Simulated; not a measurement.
# Fe4P2O10, a composed functional +U: a self-consistent calculation at fixed positions

Program: an electronic-structure code (development build), plane waves with its own PAW datasets. The cell matches entry 1545075 of the Crystallography Open Database, at 0.983 times its volume per atom.

## Input

Lengths are in Å, energies in eV and positions fractional. Keys for the starting density, mixing and convergence are left out.

```yaml
crystal:
  lattice:
    - [-2.66308875, 2.66308875, 6.21597811]
    - [2.66308875, -2.66308875, 6.21597811]
    - [2.66308875, 2.66308875, -6.21597811]
  atoms:
    - { symbol: Fe, position: [0.5, 0.5, 0.0] }
    - { symbol: Fe, position: [0.5, 0.0, 0.0] }
    - { symbol: Fe, position: [0.0, 0.5, 0.5] }
    - { symbol: Fe, position: [0.5, 0.5, 0.5] }
    - { symbol: P, position: [0.875, 0.125, 0.75] }
    - { symbol: P, position: [0.125, 0.875, 0.25] }
    - { symbol: O, position: [0.2947, 0.808, 0.4867] }
    - { symbol: O, position: [0.808, 0.8213, 0.5133] }
    - { symbol: O, position: [0.8213, 0.808, 0.0133] }
    - { symbol: O, position: [0.808, 0.2947, 0.9867] }
    - { symbol: O, position: [0.7053, 0.192, 0.5133] }
    - { symbol: O, position: [0.192, 0.7053, 0.0133] }
    - { symbol: O, position: [0.1787, 0.192, 0.9867] }
    - { symbol: O, position: [0.192, 0.1787, 0.4867] }
    - { symbol: O, position: [0.625, 0.375, 0.25] }
    - { symbol: O, position: [0.375, 0.625, 0.75] }
kpoints:
  mp_grid: { grid: [4, 4, 5], shift: [0.0, 0.0, 0.0] }
magnetization:
  spin_polarized: false
scf:
  occupations: { method: fermi_dirac }
  lower_state_search: "off"
hamiltonian:
  pseudopotentials: { kind: paw }
  xc: { exchange: { b88: 0.47, rpbe: 0.53 }, correlation: lyp }
  hubbard:
    projectors: all-electron-ortho-atomic
    sites: [{ species: Fe, l: d, u_eff: 4.4 }]
basis:
  ecutwfc: 420
```

## Result

- Free energy: -25153.4925 eV per cell, -1572.0933 eV per atom (its zero depends on the PAW datasets)
- Energy extrapolated to zero smearing: -25153.3101 eV per cell
- Valence electrons: 134
- k-points at the start of the run: 27
- Spin: not polarised

Electrons near each atom are the smooth valence density's integral over a sphere (radii in Å: Fe 1.40, P 1.39, O 0.95). The spheres may overlap, only waves up to 11 Å⁻¹ are summed, and the values aren't ionic charges.

| Atom | Electrons |
|---|---|
| Fe 1 | 15.77 |
| Fe 2 | 15.77 |
| Fe 3 | 15.77 |
| Fe 4 | 15.77 |
| P 5 | 10.32 |
| P 6 | 10.32 |
| O 7 | 5.96 |
| O 8 | 5.96 |
| O 9 | 5.96 |
| O 10 | 5.96 |
| O 11 | 5.96 |
| O 12 | 5.96 |
| O 13 | 5.96 |
| O 14 | 5.96 |
| O 15 | 5.63 |
| O 16 | 5.63 |

Eigenvalues of the Hubbard occupation matrices (for one spin):

- Fe 1 3d: 0.15 0.22 0.88 0.97 0.98
- Fe 2 3d: 0.15 0.22 0.88 0.97 0.98
- Fe 3 3d: 0.15 0.22 0.88 0.97 0.98
- Fe 4 3d: 0.15 0.22 0.88 0.97 0.98

Long-wave Fourier components of the smooth valence density, as its integral over the cell times exp(-iG·r), in electrons:

| h k l | d, Å | Re | Im |
|---|---|---|---|
| 0 1 0 | 4.896 | -21.3 | 0.00 |
| 0 1 -1 | 4.896 | 21.3 | 0.00 |
| 1 0 0 | 4.896 | -21.3 | 0.00 |
| 1 0 -1 | 4.896 | -21.3 | 0.00 |
| 1 2 -2 | 3.271 | -35.5 | 0.00 |
| 1 2 -1 | 3.271 | -35.5 | 0.00 |
| 2 1 -2 | 3.271 | -35.5 | 0.00 |
| 2 1 -1 | 3.271 | 35.5 | 0.00 |
| 0 2 -1 | 3.221 | -14.9 | 0.00 |
| 1 1 0 | 3.221 | 14.9 | 0.00 |
| 1 1 -2 | 3.221 | -14.9 | 0.00 |
| 2 0 -1 | 3.221 | 14.9 | 0.00 |
| 2 2 -2 | 3.108 | 37.6 | 0.00 |
| 1 -1 1 | 2.663 | -10.6 | 0.00 |

This state isn't known to be the ground state.
